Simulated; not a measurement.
# Au2Sc2Ge2, r2SCAN: a self-consistent calculation at fixed positions

Program: an electronic-structure code (development build), plane waves with its own PAW datasets. The cell is a crystal's, with a point defect. It was generated, and needn't be a real material.

## Input

Lengths are in Å, energies in eV and positions fractional. Keys for the starting density, mixing and convergence are left out.

```yaml
crystal:
  lattice:
    - [2.124865, 3.630637, 0.077385]
    - [-2.292764, 3.727573, 0.018838]
    - [0.093032, 0.088277, 6.920636]
  atoms:
    - { symbol: Au, position: [0.016934, 0.990961, 0.981253] }
    - { symbol: Sc, position: [0.995034, 0.003394, 0.50986] }
    - { symbol: Ge, position: [0.328444, 0.340624, 0.29938] }
    - { symbol: Ge, position: [0.674527, 0.627185, 0.799147] }
    - { symbol: Au, position: [0.314859, 0.349432, 0.710071] }
    - { symbol: Sc, position: [0.661477, 0.668104, 0.19836] }
kpoints:
  mp_grid: { grid: [5, 5, 3], shift: [0.0, 0.0, 0.0] }
magnetization:
  spin_polarized: false
scf:
  occupations: { method: methfessel_paxton, width: 0.0691 }
  lower_state_search: "off"
hamiltonian:
  pseudopotentials: { kind: paw }
  xc: r2scan
basis:
  ecutwfc: 500
```

## Result

- Free energy: -39216.2246 eV per cell, -6536.0374 eV per atom (its zero depends on the PAW datasets)
- Energy extrapolated to zero smearing: -39216.2247 eV per cell
- Valence electrons: 88
- k-points at the start of the run: 38
- Spin: not polarised

Electrons near each atom are the smooth valence density's integral over a sphere (radii in Å: Au 1.40, Sc 1.40, Ge 1.40). The spheres may overlap, only waves up to 11 Å⁻¹ are summed, and the values aren't ionic charges.

| Atom | Electrons |
|---|---|
| Au 1 | 17.88 |
| Sc 2 | 9.46 |
| Ge 3 | 13.23 |
| Ge 4 | 13.22 |
| Au 5 | 18.09 |
| Sc 6 | 9.72 |

Long-wave Fourier components of the smooth valence density, as the integral over the cell of the density times exp(-iG·r), in electrons:

| h k l | d, Å | Re | Im |
|---|---|---|---|
| 0 0 1 | 6.917 | 6.27 | 10.1 |
| 0 1 0 | 3.861 | -3.99 | -5.62 |
| 1 0 0 | 3.710 | 1.58 | -7.51 |
| 1 1 0 | 3.675 | 1.74 | 3.92 |
| 0 0 2 | 3.458 | -14.4 | 3.71 |
| 0 1 -1 | 3.386 | 5.89 | 14.0 |
| 0 1 1 | 3.357 | 6.57 | 6.66 |
| 1 0 1 | 3.321 | 5.64 | 9.35 |
| 1 1 1 | 3.282 | 8.55 | -10.6 |
| 1 0 -1 | 3.221 | 6.32 | 8.00 |
| 1 1 -1 | 3.210 | 5.15 | -11.1 |
| 0 1 -2 | 2.589 | 32.0 | 4.92 |
| 1 0 2 | 2.577 | 26.2 | 4.02 |
| 0 1 2 | 2.563 | 30.7 | 4.45 |

This state isn't known to be the ground state.
